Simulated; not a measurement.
# I2Sb2Se4Mn2, PBE: a self-consistent calculation at fixed positions

Program: an electronic-structure code (development build), plane waves with its own PAW datasets. The cell is strained, with displaced atoms. It was generated, and needn't be a real material.

## Input

Lengths are in Å, energies in eV and positions fractional. Keys for the starting density, mixing and convergence are left out.

```yaml
crystal:
  lattice:
    - [0.033278, 4.152076, -0.067225]
    - [6.567305, -2.021126, 0.037504]
    - [0.215525, 0.170123, -10.276737]
  atoms:
    - { symbol: I, position: [0.388106, 0.725638, 0.926854] }
    - { symbol: I, position: [0.630796, 0.262378, 0.077091] }
    - { symbol: Sb, position: [0.298292, 0.581304, 0.322397] }
    - { symbol: Sb, position: [0.704714, 0.395119, 0.689757] }
    - { symbol: Se, position: [0.055707, 0.171482, 0.743952] }
    - { symbol: Se, position: [0.958566, 0.865051, 0.253857] }
    - { symbol: Se, position: [0.381147, 0.734228, 0.539499] }
    - { symbol: Se, position: [0.634855, 0.262471, 0.446019] }
    - { symbol: Mn, position: [0.011839, 0.020619, 0.484128] }
    - { symbol: Mn, position: [0.037154, 0.005846, 0.991165] }
kpoints:
  mp_grid: { grid: [5, 3, 2], shift: [0.0, 0.5, 0.5] }
magnetization:
  spin_polarized: false
scf:
  occupations: { method: fermi_dirac }
  lower_state_search: "off"
hamiltonian:
  pseudopotentials: { kind: paw }
  xc: pbe
basis:
  ecutwfc: 420
```

## Result

- Free energy: -57667.3081 eV per cell, -5766.7308 eV per atom (its zero depends on the PAW datasets)
- Energy extrapolated to zero smearing: -57667.0265 eV per cell
- Valence electrons: 158
- k-points at the start of the run: 15
- Spin: not polarised

Electrons near each atom are the smooth valence density's integral over a sphere (radii in Å: I 1.40, Sb 1.40, Se 1.40, Mn 1.40). The spheres may overlap, only waves up to 11 Å⁻¹ are summed, and the values aren't ionic charges.

| Atom | Electrons |
|---|---|
| I 1 | 15.04 |
| I 2 | 15.06 |
| Sb 3 | 12.93 |
| Sb 4 | 13.01 |
| Se 5 | 15.05 |
| Se 6 | 14.87 |
| Se 7 | 14.99 |
| Se 8 | 14.95 |
| Mn 9 | 14.06 |
| Mn 10 | 14.01 |

Long-wave Fourier components of the smooth valence density, as its integral over the cell times exp(-iG·r), in electrons:

| h k l | d, Å | Re | Im |
|---|---|---|---|
| 0 0 1 | 10.273 | -13.0 | -1.91 |
| 0 1 0 | 6.582 | 16.1 | -5.87 |
| 0 1 1 | 5.593 | 21.7 | -1.81 |
| 0 1 -1 | 5.492 | -6.71 | 4.33 |
| 0 0 2 | 5.136 | 21.2 | 6.54 |
| 0 1 2 | 4.089 | 1.87 | 4.31 |
| 0 1 -2 | 4.011 | 33.1 | 1.50 |
| 1 0 0 | 3.976 | 5.89 | -2.73 |
| 1 -1 0 | 3.940 | 6.25 | 2.67 |
| 1 0 1 | 3.755 | 4.48 | -1.40 |
| 1 -1 1 | 3.710 | -6.68 | -4.89 |
| 1 0 -1 | 3.662 | 0.50 | -0.34 |
| 1 -1 -1 | 3.649 | 14.6 | -2.59 |
| 0 0 3 | 3.424 | 9.50 | -5.70 |

This state isn't known to be the ground state.
